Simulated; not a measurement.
# Nb2O4Na2, PBE with spin-orbit coupling: a self-consistent calculation at fixed positions

Program: an electronic-structure code (development build), plane waves with its own PAW datasets. The cell is strained, with displaced atoms. It was generated, and needn't be a real material.

## Input

Lengths are in Å, energies in eV and positions fractional. Keys for the starting density, mixing and convergence are left out.

```yaml
crystal:
  lattice:
    - [2.822019, 0.014058, 0.020796]
    - [-1.398835, 2.493262, -0.042504]
    - [0.081966, -0.146121, 11.569338]
  atoms:
    - { symbol: Nb, position: [0.665719, 0.332959, 0.249528], spin: 1, spin_axis: [0.00708, -0.01263, 0.9999] }
    - { symbol: Nb, position: [0.351649, 0.70283, 0.757833], spin: 1, spin_axis: [0.00708, -0.01263, 0.9999] }
    - { symbol: O, position: [0.348339, 0.568126, 0.151458] }
    - { symbol: O, position: [0.648397, 0.324723, 0.644394] }
    - { symbol: O, position: [0.370739, 0.689189, 0.361513] }
    - { symbol: O, position: [0.741738, 0.329739, 0.860319] }
    - { symbol: Na, position: [0.960967, 0.900216, 0.985646] }
    - { symbol: Na, position: [0.002652, 0.951376, 0.487197] }
kpoints:
  mp_grid: { grid: [7, 7, 2], shift: [0.0, 0.0, 0.0] }
magnetization:
  noncollinear: true
  spin_orbit: true
scf:
  occupations: { method: fermi_dirac }
hamiltonian:
  pseudopotentials: { kind: paw_fr }
  xc: pbe
basis:
  ecutwfc: 420
```

## Result

- Free energy: -14354.0909 eV per cell, -1794.2614 eV per atom (its zero depends on the PAW datasets)
- Energy extrapolated to zero smearing: -14354.0902 eV per cell
- Valence electrons: 68
- k-points at the start of the run: 98
- Spin: spinor wavefunctions, with every site's spin moment under 0.01 μB

Electrons near each atom are the smooth valence density's integral over a sphere (radii in Å: Nb 1.40, O 0.95, Na 1.40). The spheres may overlap, only waves up to 11 Å⁻¹ are summed, and the values aren't ionic charges.

| Atom | Electrons |
|---|---|
| Nb 1 | 12.57 |
| Nb 2 | 12.33 |
| O 3 | 5.94 |
| O 4 | 5.77 |
| O 5 | 5.83 |
| O 6 | 5.93 |
| Na 7 | 8.75 |
| Na 8 | 8.71 |

Long-wave Fourier components of the smooth valence density, as the integral over the cell of the density times exp(-iG·r), in electrons:

| h k l | d, Å | Re | Im |
|---|---|---|---|
| 0 0 1 | 11.566 | 0.36 | -0.07 |
| 0 0 2 | 5.783 | -10.6 | 4.02 |
| 0 0 3 | 3.855 | -1.67 | 0.84 |
| 0 0 4 | 2.891 | 9.77 | 4.90 |
| 0 1 0 | 2.500 | -2.02 | 4.26 |
| 1 0 0 | 2.468 | -1.13 | 2.72 |
| 0 1 -1 | 2.456 | -1.76 | -1.71 |
| 1 -1 0 | 2.447 | -0.04 | -2.70 |
| 0 1 1 | 2.430 | -2.61 | 2.71 |
| 1 0 1 | 2.414 | -0.14 | 3.35 |
| 1 0 -1 | 2.414 | 2.81 | 0.48 |
| 1 -1 1 | 2.406 | 1.43 | -3.03 |
| 1 -1 -1 | 2.382 | -1.21 | 4.18 |
| 0 1 -2 | 2.316 | 19.2 | 1.74 |

This state isn't known to be the ground state.
